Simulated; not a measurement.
# Tb2Si4Cr4C2, PBE +U: a self-consistent calculation at fixed positions

Program: an electronic-structure code (development build), plane waves with its own PAW datasets. The cell is a known structure type with other elements put in, at an estimated volume. It was generated, and needn't be a real material.

## Input

Lengths are in Å, energies in eV and positions fractional. Keys for the starting density, mixing and convergence are left out.

```yaml
crystal:
  lattice:
    - [3.92669759, 0.0, 5.17201019]
    - [0.0, 3.92669759, 0.0]
    - [3.92669759, 0.0, -5.17201019]
  atoms:
    - { symbol: Tb, position: [0.0, 0.0, 0.0], spin: 6.0 }
    - { symbol: Tb, position: [0.5, 0.0, 0.5], spin: -6.0 }
    - { symbol: Si, position: [0.362, 0.5, 0.138] }
    - { symbol: Si, position: [0.862, 0.5, 0.638] }
    - { symbol: Si, position: [0.138, 0.5, 0.362] }
    - { symbol: Si, position: [0.638, 0.5, 0.862] }
    - { symbol: Cr, position: [0.25, 0.5, 0.75], spin: 3.0 }
    - { symbol: Cr, position: [0.75, 0.5, 0.25], spin: -3.0 }
    - { symbol: Cr, position: [0.0, 0.0, 0.5], spin: 3.0 }
    - { symbol: Cr, position: [0.5, 0.0, 0.0], spin: -3.0 }
    - { symbol: C, position: [0.25, 0.0, 0.75] }
    - { symbol: C, position: [0.75, 0.0, 0.25] }
kpoints:
  mp_grid: { grid: [3, 5, 3], shift: [0.0, 0.0, 0.0] }
magnetization:
  spin_polarized: true
scf:
  occupations: { method: fermi_dirac, width: 0.0336 }
hamiltonian:
  pseudopotentials: { kind: paw }
  xc: pbe
  hubbard:
    projectors: all-electron-ortho-atomic
    sites:
      - { species: Cr, l: d, u: 5.76, j: 0.91 }
      - { species: Tb, l: f, u: 3.95, j: 0.64 }
basis:
  ecutwfc: 420
```

## Result

- Free energy: -36430.7704 eV per cell, -3035.8975 eV per atom (its zero depends on the PAW datasets)
- Energy extrapolated to zero smearing: -36430.7628 eV per cell
- Valence electrons: 118
- k-points at the start of the run: 23 (the crystal's symmetry wasn't imposed)
- Spin: collinear
- Total spin moment of the cell: about -16.4 μB

Electrons near each atom are the smooth valence density's integral over a sphere (radii in Å: Tb 1.40, Si 1.40, Cr 1.40, C 1.06). The spheres may overlap, only waves up to 11 Å⁻¹ are summed, and the values aren't ionic charges. The spin moments are the program's own, from other spheres that don't overlap.

| Atom | Electrons | Spin moment, μB |
|---|---|---|
| Tb 1 | 16.87 | -5.91 |
| Tb 2 | 16.87 | -5.94 |
| Si 3 | 3.85 | 0.11 |
| Si 4 | 3.85 | 0.11 |
| Si 5 | 3.85 | 0.11 |
| Si 6 | 3.85 | 0.11 |
| Cr 7 | 14.24 | 0.05 |
| Cr 8 | 14.24 | 0.05 |
| Cr 9 | 14.24 | -2.30 |
| Cr 10 | 14.24 | -2.30 |
| C 11 | 4.02 | 0.24 |
| C 12 | 4.02 | 0.24 |

Long-wave Fourier components of the smooth valence density, as its integral over the cell times exp(-iG·r), in electrons:

| h k l | d, Å | Re | Im |
|---|---|---|---|
| 1 0 -1 | 5.172 | -22.1 | 0.00 |
| 0 1 0 | 3.927 | 25.7 | 0.00 |
| 1 0 1 | 3.927 | 25.7 | 0.00 |
| 0 0 2 | 3.127 | 18.0 | 0.00 |
| 1 1 -1 | 3.127 | 17.9 | 0.00 |
| 1 -1 -1 | 3.127 | 17.9 | 0.00 |
| 2 0 0 | 3.127 | 18.0 | 0.00 |
| 1 1 1 | 2.777 | -6.43 | 0.00 |
| 1 -1 1 | 2.777 | -6.43 | 0.00 |
| 2 0 -2 | 2.586 | 55.4 | 0.00 |
| 0 1 2 | 2.446 | 48.1 | 0.00 |
| 0 1 -2 | 2.446 | 48.1 | 0.00 |
| 2 1 0 | 2.446 | 48.1 | 0.00 |
| 2 -1 0 | 2.446 | 48.1 | 0.00 |

This state isn't known to be the ground state. An open f shell has many self-consistent states, and a run often ends in a higher one.
